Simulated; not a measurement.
# O6H6Y2, PBE: a self-consistent calculation at fixed positions

Program: an electronic-structure code (development build), plane waves with its own PAW datasets. The cell comes from a database entry, at a slightly scaled volume.

## Input

Lengths are in Å, energies in eV and positions fractional. Keys for the starting density, mixing and convergence are left out.

```yaml
crystal:
  lattice:
    - [6.341309, 0.0, 0.0]
    - [-3.170654, 5.491739, 0.0]
    - [0.0, 0.0, 3.589458]
  atoms:
    - { symbol: O, position: [0.3958, 0.3116, 0.25] }
    - { symbol: O, position: [0.0842, 0.3958, 0.75] }
    - { symbol: O, position: [0.6884, 0.0842, 0.25] }
    - { symbol: O, position: [0.6042, 0.6884, 0.75] }
    - { symbol: O, position: [0.9158, 0.6042, 0.25] }
    - { symbol: O, position: [0.3116, 0.9158, 0.75] }
    - { symbol: H, position: [0.258456, 0.143656, 0.25] }
    - { symbol: H, position: [0.1148, 0.258456, 0.75] }
    - { symbol: H, position: [0.856344, 0.1148, 0.25] }
    - { symbol: H, position: [0.741544, 0.856344, 0.75] }
    - { symbol: H, position: [0.8852, 0.741544, 0.25] }
    - { symbol: H, position: [0.143656, 0.8852, 0.75] }
    - { symbol: "Y", position: [0.33333, 0.66667, 0.25] }
    - { symbol: "Y", position: [0.66666, 0.33333, 0.75] }
kpoints:
  mp_grid: { grid: [4, 4, 5], shift: [0.0, 0.0, 0.5] }
magnetization:
  spin_polarized: false
scf:
  occupations: { method: gaussian, width: 0.1672 }
  lower_state_search: "off"
hamiltonian:
  pseudopotentials: { kind: paw }
  xc: pbe
basis:
  ecutwfc: 420
```

## Result

- Free energy: -11209.3857 eV per cell, -800.6704 eV per atom (its zero depends on the PAW datasets)
- Energy extrapolated to zero smearing: -11209.3857 eV per cell
- Valence electrons: 64
- k-points at the start of the run: 12
- Spin: not polarised

Electrons near each atom are the smooth valence density's integral over a sphere (radii in Å: O 0.95, H 0.66, Y 1.40). The spheres may overlap, only waves up to 11 Å⁻¹ are summed, and the values aren't ionic charges.

| Atom | Electrons |
|---|---|
| O 1 | 5.84 |
| O 2 | 5.84 |
| O 3 | 5.84 |
| O 4 | 5.84 |
| O 5 | 5.84 |
| O 6 | 5.84 |
| H 7 | 1.03 |
| H 8 | 1.03 |
| H 9 | 1.03 |
| H 10 | 1.03 |
| H 11 | 1.03 |
| H 12 | 1.03 |
| Y 13 | 8.79 |
| Y 14 | 8.79 |

Long-wave Fourier components of the smooth valence density, as its integral over the cell times exp(-iG·r), in electrons:

| h k l | d, Å | Re | Im |
|---|---|---|---|
| 0 1 0 | 5.492 | -9.87 | 0.00 |
| 1 0 0 | 5.492 | -9.87 | 0.00 |
| 1 -1 0 | 5.492 | -9.87 | 0.00 |
| 1 1 0 | 3.171 | -0.06 | 0.00 |
| 1 -2 0 | 3.171 | -0.06 | 0.00 |
| 2 -1 0 | 3.171 | -0.06 | 0.00 |
| 0 1 1 | 3.005 | 1.15 | 0.00 |
| 0 1 -1 | 3.005 | -1.15 | 0.00 |
| 1 0 1 | 3.005 | -1.15 | 0.00 |
| 1 0 -1 | 3.005 | 1.15 | 0.00 |
| 1 -1 1 | 3.005 | 1.15 | 0.00 |
| 1 -1 -1 | 3.005 | -1.15 | 0.00 |
| 0 2 0 | 2.746 | -5.72 | 0.00 |
| 2 0 0 | 2.746 | -5.72 | 0.00 |

This state isn't known to be the ground state.
